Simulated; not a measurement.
# IrTmSn, PBE: a self-consistent calculation at fixed positions

Program: an electronic-structure code (development build), plane waves with its own PAW datasets. The cell is a known structure type with other elements put in, at an estimated volume. It was generated, and needn't be a real material.

## Input

Lengths are in Å, energies in eV and positions fractional. Keys for the starting density, mixing and convergence are left out.

```yaml
crystal:
  lattice:
    - [0.0, 3.27429, 3.27429]
    - [3.27429, 0.0, 3.27429]
    - [3.27429, 3.27429, 0.0]
  atoms:
    - { symbol: Ir, position: [0.25, 0.25, 0.25] }
    - { symbol: Tm, position: [0.5, 0.5, 0.5] }
    - { symbol: Sn, position: [0.0, 0.0, 0.0] }
kpoints:
  mp_grid: { grid: [5, 5, 5], shift: [0.0, 0.0, 0.0] }
magnetization:
  spin_polarized: false
scf:
  occupations: { method: fermi_dirac }
  lower_state_search: "off"
hamiltonian:
  pseudopotentials: { kind: paw }
  xc: pbe
basis:
  ecutwfc: 420
```

## Result

- Free energy: -30872.5150 eV per cell, -10290.8383 eV per atom (its zero depends on the PAW datasets)
- Energy extrapolated to zero smearing: -30872.3146 eV per cell
- Valence electrons: 54
- k-points at the start of the run: 10
- Spin: not polarised

Electrons near each atom are the smooth valence density's integral over a sphere (radii in Å: Ir 1.40, Tm 1.40, Sn 1.40). The spheres may overlap, only waves up to 11 Å⁻¹ are summed, and the values aren't ionic charges.

| Atom | Electrons |
|---|---|
| Ir 1 | 16.06 |
| Tm 2 | 21.02 |
| Sn 3 | 12.22 |

Long-wave Fourier components of the smooth valence density, as the integral over the cell of the density times exp(-iG·r), in electrons:

| h k l | d, Å | Re | Im |
|---|---|---|---|
| 0 0 1 | 3.781 | -8.03 | -12.1 |
| 0 1 0 | 3.781 | -8.03 | -12.1 |
| 1 0 0 | 3.781 | -8.03 | -12.1 |
| 1 1 1 | 3.781 | -8.03 | 12.1 |
| 0 1 1 | 3.274 | 14.4 | 0.00 |
| 1 0 1 | 3.274 | 14.4 | 0.00 |
| 1 1 0 | 3.274 | 14.4 | 0.00 |
| 0 1 -1 | 2.315 | 26.7 | 0.00 |
| 1 0 -1 | 2.315 | 26.7 | 0.00 |
| 1 1 2 | 2.315 | 26.7 | 0.00 |
| 1 2 1 | 2.315 | 26.7 | 0.00 |
| 1 -1 0 | 2.315 | 26.7 | 0.00 |
| 2 1 1 | 2.315 | 26.7 | 0.00 |
| 0 1 2 | 1.974 | -6.35 | 5.46 |

This state isn't known to be the ground state. Spin polarisation was switched off, and a magnetic state may lie much lower.
